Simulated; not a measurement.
# Cu4S7Tm4, PBE: a self-consistent calculation at fixed positions

Program: an electronic-structure code (development build), plane waves with its own PAW datasets. The cell is a crystal's, with a point defect. It was generated, and needn't be a real material.

## Input

Lengths are in Å, energies in eV and positions fractional. Keys for the starting density, mixing and convergence are left out.

```yaml
crystal:
  lattice:
    - [13.611172, -0.383076, -0.463344]
    - [-0.113787, 3.91813, 0.077121]
    - [-0.21855, 0.122464, 6.202777]
  atoms:
    - { symbol: Cu, position: [0.458197, 0.216647, 0.38879] }
    - { symbol: Cu, position: [0.053657, 0.747574, 0.903549] }
    - { symbol: Cu, position: [0.93871, 0.250534, 0.078995] }
    - { symbol: Cu, position: [0.568058, 0.75699, 0.59899] }
    - { symbol: S, position: [0.475356, 0.22708, 0.757423] }
    - { symbol: S, position: [0.034088, 0.75349, 0.225809] }
    - { symbol: S, position: [0.962867, 0.253872, 0.732452] }
    - { symbol: S, position: [0.529839, 0.778345, 0.223773] }
    - { symbol: S, position: [0.283194, 0.23227, 0.221795] }
    - { symbol: S, position: [0.800186, 0.279873, 0.299239] }
    - { symbol: S, position: [0.718781, 0.743004, 0.779603] }
    - { symbol: Tm, position: [0.141158, 0.26191, 0.504923] }
    - { symbol: Tm, position: [0.367772, 0.756094, 0.980374] }
    - { symbol: Tm, position: [0.630492, 0.268665, 0.973804] }
    - { symbol: Tm, position: [0.871054, 0.766074, 0.487236] }
kpoints:
  mp_grid: { grid: [2, 5, 3], shift: [0.5, 0.0, 0.0] }
magnetization:
  spin_polarized: false
scf:
  occupations: { method: fermi_dirac }
  lower_state_search: "off"
hamiltonian:
  pseudopotentials: { kind: paw }
  xc: pbe
basis:
  ecutwfc: 420
```

## Result

- Free energy: -84475.5946 eV per cell, -5631.7063 eV per atom (its zero depends on the PAW datasets)
- Energy extrapolated to zero smearing: -84474.7869 eV per cell
- Valence electrons: 210
- k-points at the start of the run: 15
- Spin: not polarised

Electrons near each atom are the smooth valence density's integral over a sphere (radii in Å: Cu 1.40, S 1.32, Tm 1.40). The spheres may overlap, only waves up to 11 Å⁻¹ are summed, and the values aren't ionic charges.

| Atom | Electrons |
|---|---|
| Cu 1 | 18.55 |
| Cu 2 | 18.66 |
| Cu 3 | 18.60 |
| Cu 4 | 18.59 |
| S 5 | 5.55 |
| S 6 | 5.58 |
| S 7 | 5.48 |
| S 8 | 5.48 |
| S 9 | 5.33 |
| S 10 | 5.52 |
| S 11 | 5.43 |
| Tm 12 | 20.79 |
| Tm 13 | 20.88 |
| Tm 14 | 21.02 |
| Tm 15 | 21.05 |

Long-wave Fourier components of the smooth valence density, as the integral over the cell of the density times exp(-iG·r), in electrons:

| h k l | d, Å | Re | Im |
|---|---|---|---|
| 1 0 0 | 13.571 | -1.56 | 8.34 |
| 2 0 0 | 6.785 | 50.7 | 0.20 |
| 0 0 1 | 6.189 | 3.43 | 0.56 |
| 1 0 -1 | 5.780 | 3.63 | 0.69 |
| 1 0 1 | 5.492 | -6.75 | -5.01 |
| 2 0 -1 | 4.734 | -23.0 | 1.78 |
| 3 0 0 | 4.524 | -1.62 | 7.13 |
| 2 0 1 | 4.426 | 29.9 | 5.58 |
| 0 1 0 | 3.911 | 3.59 | -3.39 |
| 1 -1 0 | 3.815 | -0.93 | -2.29 |
| 3 0 -1 | 3.776 | 80.0 | -18.0 |
| 1 1 0 | 3.704 | -7.37 | -0.59 |
| 3 0 1 | 3.540 | 82.0 | 8.31 |
| 2 -1 0 | 3.473 | 22.6 | 3.71 |

This state isn't known to be the ground state. Spin polarisation was switched off, and a magnetic state may lie much lower.
